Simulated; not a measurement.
# S4N4C4Ca2, r2SCAN: a self-consistent calculation at fixed positions

Program: an electronic-structure code (development build), plane waves with its own PAW datasets. The cell is a slab in vacuum. It was generated, and needn't be a real material.

## Input

Lengths are in Å, energies in eV and positions fractional. Keys for the starting density, mixing and convergence are left out.

```yaml
crystal:
  lattice:
    - [8.065023, 0.0, 0.0]
    - [0.053165, -5.917101, 0.0]
    - [0.0, 0.0, 21.96425272]
  atoms:
    - { symbol: S, position: [0.324171, 0.098302, 0.52088773] }
    - { symbol: S, position: [0.166337, 0.631219, 0.61300755] }
    - { symbol: S, position: [0.68277, 0.181926, 0.3970267] }
    - { symbol: S, position: [0.82449, 0.996328, 0.54299649] }
    - { symbol: "N", position: [0.535618, 0.575305, 0.52159778] }
    - { symbol: "N", position: [0.93713, 0.424111, 0.49457356] }
    - { symbol: "N", position: [0.449538, 0.682923, 0.38699245] }
    - { symbol: "N", position: [0.054985, 0.838471, 0.41421877] }
    - { symbol: C, position: [0.609842, 0.543598, 0.57549361] }
    - { symbol: C, position: [0.911671, 0.23207, 0.51166368] }
    - { symbol: C, position: [0.382643, 0.060714, 0.58829869] }
    - { symbol: C, position: [0.096474, 0.004074, 0.39493273] }
    - { symbol: Ca, position: [0.240384, 0.583781, 0.47952913] }
    - { symbol: Ca, position: [0.749824, 0.683583, 0.43535143] }
kpoints:
  mp_grid: { grid: [3, 3, 1], shift: [0.5, 0.0, 0.0] }
magnetization:
  spin_polarized: false
scf:
  occupations: { method: fermi_dirac }
  lower_state_search: "off"
hamiltonian:
  pseudopotentials: { kind: paw }
  xc: r2scan
efield:
  axis: 3
  dipole_correction: true
basis:
  ecutwfc: 500
```

## Result

- Free energy: -9798.7273 eV per cell, -699.9091 eV per atom (its zero depends on the PAW datasets)
- Energy extrapolated to zero smearing: -9798.4066 eV per cell
- Valence electrons: 80
- k-points at the start of the run: 5
- Spin: not polarised

Electrons near each atom are the smooth valence density's integral over a sphere (radii in Å: S 1.32, N 1.02, C 1.06, Ca 1.40). The spheres may overlap, only waves up to 11 Å⁻¹ are summed, and the values aren't ionic charges.

| Atom | Electrons |
|---|---|
| S 1 | 5.67 |
| S 2 | 4.79 |
| S 3 | 4.86 |
| S 4 | 5.39 |
| N 5 | 4.99 |
| N 6 | 5.23 |
| N 7 | 4.17 |
| N 8 | 5.47 |
| C 9 | 3.79 |
| C 10 | 4.54 |
| C 11 | 3.56 |
| C 12 | 4.63 |
| Ca 13 | 8.28 |
| Ca 14 | 8.27 |

Long-wave Fourier components of the smooth valence density, as the integral over the cell of the density times exp(-iG·r), in electrons:

| h k l | d, Å | Re | Im |
|---|---|---|---|
| 0 0 1 | 21.964 | -71.2 | -6.00 |
| 0 0 2 | 10.982 | 49.0 | 9.38 |
| 1 0 0 | 8.065 | 1.30 | -0.17 |
| 1 0 1 | 7.571 | 2.74 | -1.57 |
| 1 0 -1 | 7.571 | -5.95 | 0.87 |
| 0 0 3 | 7.321 | -22.9 | -8.77 |
| 1 0 2 | 6.500 | -4.09 | 4.46 |
| 1 0 -2 | 6.500 | 8.76 | -1.72 |
| 0 1 0 | 5.917 | -6.64 | 12.1 |
| 0 1 1 | 5.713 | 10.3 | -11.9 |
| 0 1 -1 | 5.713 | 3.37 | -8.26 |
| 0 0 4 | 5.491 | 2.79 | 4.71 |
| 1 0 3 | 5.421 | 2.30 | -7.12 |
| 1 0 -3 | 5.421 | -8.47 | 3.79 |

This state isn't known to be the ground state.
